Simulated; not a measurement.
# AuZn2Cu, PBEsol: a self-consistent calculation at fixed positions

Program: an electronic-structure code (development build), plane waves with its own PAW datasets. The cell is strained, with displaced atoms. It was generated, and needn't be a real material.

## Input

Lengths are in Å, energies in eV and positions fractional. Keys for the starting density, mixing and convergence are left out.

```yaml
crystal:
  lattice:
    - [-0.014921, 2.964857, 2.96765]
    - [2.961804, -0.00405, 2.956779]
    - [2.963931, 2.956113, -0.006178]
  atoms:
    - { symbol: Au, position: [0.965294, 0.025818, 0.02528] }
    - { symbol: Zn, position: [0.270007, 0.256203, 0.219303] }
    - { symbol: Zn, position: [0.767641, 0.747918, 0.739173] }
    - { symbol: Cu, position: [0.470829, 0.508634, 0.515774] }
kpoints:
  mp_grid: { grid: [5, 5, 5], shift: [0.5, 0.0, 0.0] }
magnetization:
  spin_polarized: false
scf:
  occupations: { method: cold, width: 0.0168 }
  lower_state_search: "off"
hamiltonian:
  pseudopotentials: { kind: paw }
  xc: pbesol
basis:
  ecutwfc: 420
```

## Result

- Free energy: -26157.8941 eV per cell, -6539.4735 eV per atom (its zero depends on the PAW datasets)
- Energy extrapolated to zero smearing: -26157.8940 eV per cell
- Valence electrons: 62
- k-points at the start of the run: 63
- Spin: not polarised

Electrons near each atom are the smooth valence density's integral over a sphere (radii in Å: Au 1.40, Zn 1.40, Cu 1.40). The spheres may overlap, only waves up to 11 Å⁻¹ are summed, and the values aren't ionic charges.

| Atom | Electrons |
|---|---|
| Au 1 | 18.21 |
| Zn 2 | 11.80 |
| Zn 3 | 11.79 |
| Cu 4 | 18.87 |

Long-wave Fourier components of the smooth valence density, as its integral over the cell times exp(-iG·r), in electrons:

| h k l | d, Å | Re | Im |
|---|---|---|---|
| 1 0 0 | 3.438 | -2.57 | 0.02 |
| 0 0 1 | 3.425 | -1.37 | -0.38 |
| 0 1 0 | 3.421 | -3.02 | -1.26 |
| 1 1 1 | 3.415 | -2.99 | -1.80 |
| 0 1 1 | 2.970 | 8.68 | -7.89 |
| 1 1 0 | 2.965 | 9.32 | 4.74 |
| 1 0 1 | 2.962 | 9.25 | 1.71 |
| 1 0 -1 | 2.105 | 31.2 | 2.83 |
| 1 -1 0 | 2.102 | 31.6 | 4.20 |
| 2 1 1 | 2.097 | 32.1 | 1.79 |
| 0 1 -1 | 2.094 | 32.3 | -1.37 |
| 1 1 2 | 2.093 | 32.0 | -1.06 |
| 1 2 1 | 2.092 | 32.2 | -2.44 |
| 1 -1 -1 | 1.796 | -4.37 | -0.59 |

This state isn't known to be the ground state.
